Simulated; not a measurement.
# Sr2V2O6, PBE +U: a self-consistent calculation at fixed positions

Program: an electronic-structure code (development build), plane waves with its own PAW datasets. The cell is a known structure type with other elements put in, at an estimated volume. It was generated, and needn't be a real material.

## Input

Lengths are in Å, energies in eV and positions fractional. Keys for the starting density, mixing and convergence are left out.

```yaml
crystal:
  lattice:
    - [3.834806, 0.0, 3.834806]
    - [0.0, 3.834806, 0.0]
    - [3.834806, 0.0, -3.834806]
  atoms:
    - { symbol: Sr, position: [0.0, 0.5, 0.5], spin: 0.0 }
    - { symbol: Sr, position: [0.5, 0.5, 0.0], spin: 0.0 }
    - { symbol: V, position: [0.0, 0.0, 0.0], spin: 2.0 }
    - { symbol: V, position: [0.5, 0.0, 0.5], spin: -2.0 }
    - { symbol: O, position: [0.25, 0.0, 0.25], spin: 0.0 }
    - { symbol: O, position: [0.75, 0.0, 0.75], spin: 0.0 }
    - { symbol: O, position: [0.0, 0.5, 0.0], spin: 0.0 }
    - { symbol: O, position: [0.5, 0.5, 0.5], spin: 0.0 }
    - { symbol: O, position: [0.25, 0.0, 0.75], spin: 0.0 }
    - { symbol: O, position: [0.75, 0.0, 0.25], spin: 0.0 }
kpoints:
  mp_grid: { grid: [4, 5, 4], shift: [0.0, 0.0, 0.0] }
magnetization:
  spin_polarized: true
scf:
  occupations: { method: tetrahedron }
hamiltonian:
  pseudopotentials: { kind: paw }
  xc: pbe
  hubbard:
    projectors: all-electron-ortho-atomic
    sites: [{ species: V, l: d, u: 7.56, j: 0.57 }]
    double_counting: amf
total_charge: 1
basis:
  ecutwfc: 420
```

## Result

- Free energy: -16343.4246 eV per cell, -1634.3425 eV per atom (its zero depends on the PAW datasets)
- Valence electrons: 81
- k-points at the start of the run: 42 (the crystal's symmetry wasn't imposed)
- Spin: collinear
- Total spin moment of the cell: about 0.1 μB

Electrons near each atom are the smooth valence density's integral over a sphere (radii in Å: Sr 1.40, V 1.40, O 0.95). The spheres may overlap, only waves up to 11 Å⁻¹ are summed, and the values aren't ionic charges. The spin moments are the program's own, from other spheres that don't overlap.

| Atom | Electrons | Spin moment, μB |
|---|---|---|
| Sr 1 | 8.05 | 0.00 |
| Sr 2 | 8.05 | 0.00 |
| V 3 | 13.39 | 0.30 |
| V 4 | 13.38 | -0.31 |
| O 5 | 5.69 | 0.07 |
| O 6 | 5.69 | 0.07 |
| O 7 | 5.69 | -0.10 |
| O 8 | 5.70 | -0.08 |
| O 9 | 5.69 | 0.07 |
| O 10 | 5.69 | 0.07 |

Long-wave Fourier components of the smooth valence density, as its integral over the cell times exp(-iG·r), in electrons:

| h k l | d, Å | Re | Im |
|---|---|---|---|
| 0 1 0 | 3.835 | 17.1 | 0.00 |
| 1 0 1 | 3.835 | 17.0 | 0.00 |
| 1 0 -1 | 3.835 | 17.0 | 0.00 |
| 0 0 2 | 2.712 | 14.8 | 0.00 |
| 1 1 1 | 2.712 | 14.9 | 0.00 |
| 1 1 -1 | 2.712 | 14.9 | 0.00 |
| 1 -1 1 | 2.712 | 14.9 | 0.00 |
| 1 -1 -1 | 2.712 | 14.9 | 0.00 |
| 2 0 0 | 2.712 | 14.9 | 0.00 |
| 2 0 1 | 2.425 | 0.06 | 0.00 |
| 2 0 -1 | 2.425 | 0.06 | 0.00 |
| 0 1 2 | 2.214 | -13.9 | 0.00 |
| 0 1 -2 | 2.214 | -13.9 | 0.00 |
| 2 1 0 | 2.214 | -13.8 | 0.00 |

This state isn't known to be the ground state.
